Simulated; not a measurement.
# BrO2H2, r2SCAN50: a self-consistent calculation at fixed positions

Program: an electronic-structure code (development build), plane waves with its own PAW datasets. The system is an isolated atom, molecule or cluster in a periodic box.

## Input

Lengths are in Å, energies in eV and positions fractional. Keys for the starting density, mixing and convergence are left out.

```yaml
crystal:
  lattice:
    - [13.477806, 0.0, 0.0]
    - [0.0, 13.477806, 0.0]
    - [0.0, 0.0, 13.477806]
  atoms:
    - { symbol: Br, position: [0.5, 0.5, 0.5] }
    - { symbol: O, position: [0.604416833, 0.5, 0.572437144] }
    - { symbol: H, position: [0.592194838, 0.5, 0.643424018] }
    - { symbol: O, position: [0.395583167, 0.5, 0.572437144] }
    - { symbol: H, position: [0.407805162, 0.5, 0.643424018] }
kpoints:
  mp_grid: { grid: [1, 1, 1], shift: [0, 0, 0] }
magnetization:
  spin_polarized: false
scf:
  occupations: { method: fermi_dirac, width: 0.0295 }
hamiltonian:
  pseudopotentials: { kind: paw }
  xc: r2scan50
basis:
  ecutwfc: 500
```

## Result

- Free energy: -3950.2676 eV per cell, -790.0535 eV per atom (its zero depends on the PAW datasets)
- Valence electrons: 21
- k-points at the start of the run: 1
- Spin: not polarised

Electrons near each atom are the smooth valence density's integral over a sphere (radii in Å: Br 1.40, O 0.95, H 0.66). The spheres may overlap, only waves up to 11 Å⁻¹ are summed, and the values aren't ionic charges.

| Atom | Electrons |
|---|---|
| Br 1 | 7.17 |
| O 2 | 5.94 |
| H 3 | 1.04 |
| O 4 | 5.94 |
| H 5 | 1.04 |

Long-wave Fourier components of the smooth valence density, as its integral over the cell times exp(-iG·r), in electrons:

| h k l | d, Å | Re | Im |
|---|---|---|---|
| 0 0 1 | 13.478 | -18.6 | 6.53 |
| 0 1 0 | 13.478 | -20.4 | 0.00 |
| 1 0 0 | 13.478 | -17.5 | 0.00 |
| 0 1 1 | 9.530 | 18.1 | -6.41 |
| 0 1 -1 | 9.530 | 18.1 | 6.41 |
| 1 0 1 | 9.530 | 15.6 | -5.10 |
| 1 0 -1 | 9.530 | 15.6 | 5.10 |
| 1 1 0 | 9.530 | 17.0 | 0.00 |
| 1 -1 0 | 9.530 | 17.0 | 0.00 |
| 1 1 1 | 7.781 | -15.1 | 5.01 |
| 1 1 -1 | 7.781 | -15.1 | -5.01 |
| 1 -1 1 | 7.781 | -15.1 | 5.01 |
| 1 -1 -1 | 7.781 | -15.1 | -5.01 |
| 0 0 2 | 6.739 | 12.6 | -10.5 |

This state isn't known to be the ground state.
